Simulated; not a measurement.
# Cl6Ga2, PBE: a self-consistent calculation at fixed positions

Program: an electronic-structure code (development build), plane waves with its own PAW datasets. The cell is strained, with displaced atoms. It was generated, and needn't be a real material.

## Input

Lengths are in Å, energies in eV and positions fractional. Keys for the starting density, mixing and convergence are left out.

```yaml
crystal:
  lattice:
    - [-0.002989, 6.795846, 0.036217]
    - [5.957657, -3.400528, 0.02825]
    - [-1.901401, 3.368483, -5.715596]
  atoms:
    - { symbol: Cl, position: [0.737277, 0.022532, 0.016623] }
    - { symbol: Cl, position: [0.279256, 0.000571, 0.975251] }
    - { symbol: Cl, position: [0.339777, 0.193053, 0.617891] }
    - { symbol: Cl, position: [0.697897, 0.798817, 0.404311] }
    - { symbol: Cl, position: [0.165731, 0.512259, 0.179632] }
    - { symbol: Cl, position: [0.768893, 0.424804, 0.842123] }
    - { symbol: Ga, position: [0.360068, 0.935197, 0.211431] }
    - { symbol: Ga, position: [0.699417, 0.122869, 0.761095] }
kpoints:
  mp_grid: { grid: [3, 3, 3], shift: [0.0, 0.5, 0.5] }
magnetization:
  spin_polarized: false
scf:
  occupations: { method: fermi_dirac }
  lower_state_search: "off"
hamiltonian:
  pseudopotentials: { kind: paw }
  xc: pbe
basis:
  ecutwfc: 420
```

## Result

- Free energy: -14047.9451 eV per cell, -1755.9931 eV per atom (its zero depends on the PAW datasets)
- Energy extrapolated to zero smearing: -14047.9451 eV per cell
- Valence electrons: 68
- k-points at the start of the run: 14
- Spin: not polarised

Electrons near each atom are the smooth valence density's integral over a sphere (radii in Å: Cl 1.28, Ga 1.40). The spheres may overlap, only waves up to 11 Å⁻¹ are summed, and the values aren't ionic charges.

| Atom | Electrons |
|---|---|
| Cl 1 | 6.28 |
| Cl 2 | 6.24 |
| Cl 3 | 6.12 |
| Cl 4 | 6.13 |
| Cl 5 | 6.12 |
| Cl 6 | 6.73 |
| Ga 7 | 12.02 |
| Ga 8 | 12.98 |

Long-wave Fourier components of the smooth valence density, as its integral over the cell times exp(-iG·r), in electrons:

| h k l | d, Å | Re | Im |
|---|---|---|---|
| 0 0 1 | 5.718 | 11.3 | 0.77 |
| 0 1 0 | 5.639 | 22.5 | -6.25 |
| 1 0 0 | 5.590 | -13.6 | 3.30 |
| 1 -1 1 | 5.561 | -10.3 | -1.07 |
| 1 -1 0 | 4.893 | -20.0 | -1.06 |
| 0 1 -1 | 4.876 | -14.6 | -1.63 |
| 1 0 1 | 4.849 | -17.9 | -0.90 |
| 0 1 1 | 3.492 | 22.0 | -2.08 |
| 1 0 -1 | 3.479 | 18.5 | -1.60 |
| 1 -1 2 | 3.449 | 17.7 | 2.32 |
| 1 -2 1 | 3.429 | -11.1 | 1.86 |
| 1 1 0 | 3.427 | -7.51 | 0.25 |
| 2 -1 1 | 3.398 | 26.1 | -3.30 |
| 1 -1 -1 | 2.983 | -10.6 | -0.42 |

This state isn't known to be the ground state.
